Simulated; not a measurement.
# W2V2N8, a composed functional: a self-consistent calculation at fixed positions

Program: an electronic-structure code (development build), plane waves with its own PAW datasets. The cell is a known structure type with other elements put in, at an estimated volume. It was generated, and needn't be a real material.

## Input

Lengths are in Å, energies in eV and positions fractional. Keys for the starting density, mixing and convergence are left out.

```yaml
crystal:
  lattice:
    - [4.71860207, 0.0, 0.0]
    - [0.72141863, 5.81675538, 0.0]
    - [-0.2043621, -0.11598031, 4.89487415]
  atoms:
    - { symbol: W, position: [0.02109, 0.17346, 0.25401] }
    - { symbol: W, position: [0.97891, 0.82654, 0.74599] }
    - { symbol: V, position: [0.4956, 0.6596, 0.2456] }
    - { symbol: V, position: [0.5044, 0.3404, 0.7544] }
    - { symbol: "N", position: [0.251, 0.3543, 0.426] }
    - { symbol: "N", position: [0.749, 0.6457, 0.574] }
    - { symbol: "N", position: [0.217, 0.8825, 0.43] }
    - { symbol: "N", position: [0.783, 0.1175, 0.57] }
    - { symbol: "N", position: [0.734, 0.3803, 0.096] }
    - { symbol: "N", position: [0.266, 0.6197, 0.904] }
    - { symbol: "N", position: [0.783, 0.9075, 0.053] }
    - { symbol: "N", position: [0.217, 0.0925, 0.947] }
kpoints:
  mp_grid: { grid: [4, 3, 4], shift: [0.0, 0.5, 0.0] }
magnetization:
  spin_polarized: false
scf:
  occupations: { method: fermi_dirac, width: 0.0173 }
  lower_state_search: "off"
hamiltonian:
  pseudopotentials: { kind: paw }
  xc: { exchange: pbe, correlation: vwn5 }
total_charge: -2
basis:
  ecutwfc: 420
```

## Result

- Free energy: -29916.4876 eV per cell, -2493.0406 eV per atom (its zero depends on the PAW datasets)
- Energy extrapolated to zero smearing: -29916.4870 eV per cell
- Valence electrons: 96
- k-points at the start of the run: 26
- Spin: not polarised

Electrons near each atom are the smooth valence density's integral over a sphere (radii in Å: W 1.40, V 1.40, N 1.02). The spheres may overlap, only waves up to 11 Å⁻¹ are summed, and the values aren't ionic charges.

| Atom | Electrons |
|---|---|
| W 1 | 14.03 |
| W 2 | 14.03 |
| V 3 | 12.78 |
| V 4 | 12.78 |
| N 5 | 5.16 |
| N 6 | 5.16 |
| N 7 | 5.10 |
| N 8 | 5.10 |
| N 9 | 5.15 |
| N 10 | 5.15 |
| N 11 | 5.08 |
| N 12 | 5.08 |

Long-wave Fourier components of the smooth valence density, as its integral over the cell times exp(-iG·r), in electrons:

| h k l | d, Å | Re | Im |
|---|---|---|---|
| 0 1 0 | 5.815 | 0.71 | 0.00 |
| 0 0 1 | 4.895 | -0.20 | 0.00 |
| 1 0 0 | 4.679 | 2.25 | 0.00 |
| 1 1 0 | 3.885 | 20.3 | 0.00 |
| 0 1 -1 | 3.789 | 2.19 | 0.00 |
| 0 1 1 | 3.702 | -2.06 | 0.00 |
| 1 0 -1 | 3.449 | 1.18 | 0.00 |
| 1 -1 0 | 3.446 | 21.8 | 0.00 |
| 1 0 1 | 3.319 | -3.88 | 0.00 |
| 1 1 -1 | 3.116 | 30.5 | 0.00 |
| 1 1 1 | 2.974 | -25.5 | 0.00 |
| 0 2 0 | 2.908 | -12.9 | 0.00 |
| 1 -1 -1 | 2.837 | -22.9 | 0.00 |
| 1 -1 1 | 2.799 | 21.8 | 0.00 |

This state isn't known to be the ground state.
